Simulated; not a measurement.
# Ag6As2, PBE: a self-consistent calculation at fixed positions

Program: an electronic-structure code (development build), plane waves with its own PAW datasets. The cell is a known structure type with other elements put in, at an estimated volume. It was generated, and needn't be a real material.

## Input

Lengths are in Å, energies in eV and positions fractional. Keys for the starting density, mixing and convergence are left out.

```yaml
crystal:
  lattice:
    - [4.573423, 0.0, 0.0]
    - [-2.286712, 3.960705, 0.0]
    - [0.0, 0.0, 8.031432]
  atoms:
    - { symbol: Ag, position: [0.0, 0.0, 0.2] }
    - { symbol: Ag, position: [0.0, 0.0, 0.8] }
    - { symbol: As, position: [0.3333, 0.6667, 0.29] }
    - { symbol: As, position: [0.6667, 0.3333, 0.71] }
    - { symbol: Ag, position: [0.3333, 0.6667, 0.58] }
    - { symbol: Ag, position: [0.6667, 0.3333, 0.42] }
    - { symbol: Ag, position: [0.3333, 0.6667, 0.96] }
    - { symbol: Ag, position: [0.6667, 0.3333, 0.04] }
kpoints:
  mp_grid: { grid: [5, 5, 3], shift: [0.0, 0.0, 0.5] }
magnetization:
  spin_polarized: false
scf:
  occupations: { method: fermi_dirac, width: 0.043 }
  lower_state_search: "off"
hamiltonian:
  pseudopotentials: { kind: paw }
  xc: pbe
basis:
  ecutwfc: 420
```

## Result

- Free energy: -55253.8629 eV per cell, -6906.7329 eV per atom (its zero depends on the PAW datasets)
- Energy extrapolated to zero smearing: -55253.8570 eV per cell
- Valence electrons: 144
- k-points at the start of the run: 24
- Spin: not polarised

Electrons near each atom are the smooth valence density's integral over a sphere (radii in Å: Ag 1.40, As 1.40). The spheres may overlap, only waves up to 11 Å⁻¹ are summed, and the values aren't ionic charges.

| Atom | Electrons |
|---|---|
| Ag 1 | 18.05 |
| Ag 2 | 18.05 |
| As 3 | 14.18 |
| As 4 | 14.18 |
| Ag 5 | 18.18 |
| Ag 6 | 18.18 |
| Ag 7 | 18.12 |
| Ag 8 | 18.12 |

Long-wave Fourier components of the smooth valence density, as its integral over the cell times exp(-iG·r), in electrons:

| h k l | d, Å | Re | Im |
|---|---|---|---|
| 0 0 1 | 8.031 | 7.33 | 0.00 |
| 0 0 2 | 4.016 | -2.55 | 0.00 |
| 1 0 0 | 3.961 | -11.6 | 0.00 |
| 0 1 0 | 3.961 | -11.6 | 0.00 |
| 1 -1 0 | 3.961 | -11.7 | 0.00 |
| 1 0 1 | 3.552 | 9.27 | 0.00 |
| 1 0 -1 | 3.552 | 11.0 | 0.00 |
| 0 1 1 | 3.552 | 11.0 | 0.00 |
| 0 1 -1 | 3.552 | 9.27 | 0.00 |
| 1 -1 1 | 3.552 | 11.0 | 0.00 |
| 1 -1 -1 | 3.552 | 9.27 | 0.00 |
| 0 1 2 | 2.820 | -28.5 | 0.00 |
| 0 1 -2 | 2.820 | -27.6 | 0.00 |
| 1 0 2 | 2.820 | -27.6 | 0.00 |

This state isn't known to be the ground state.
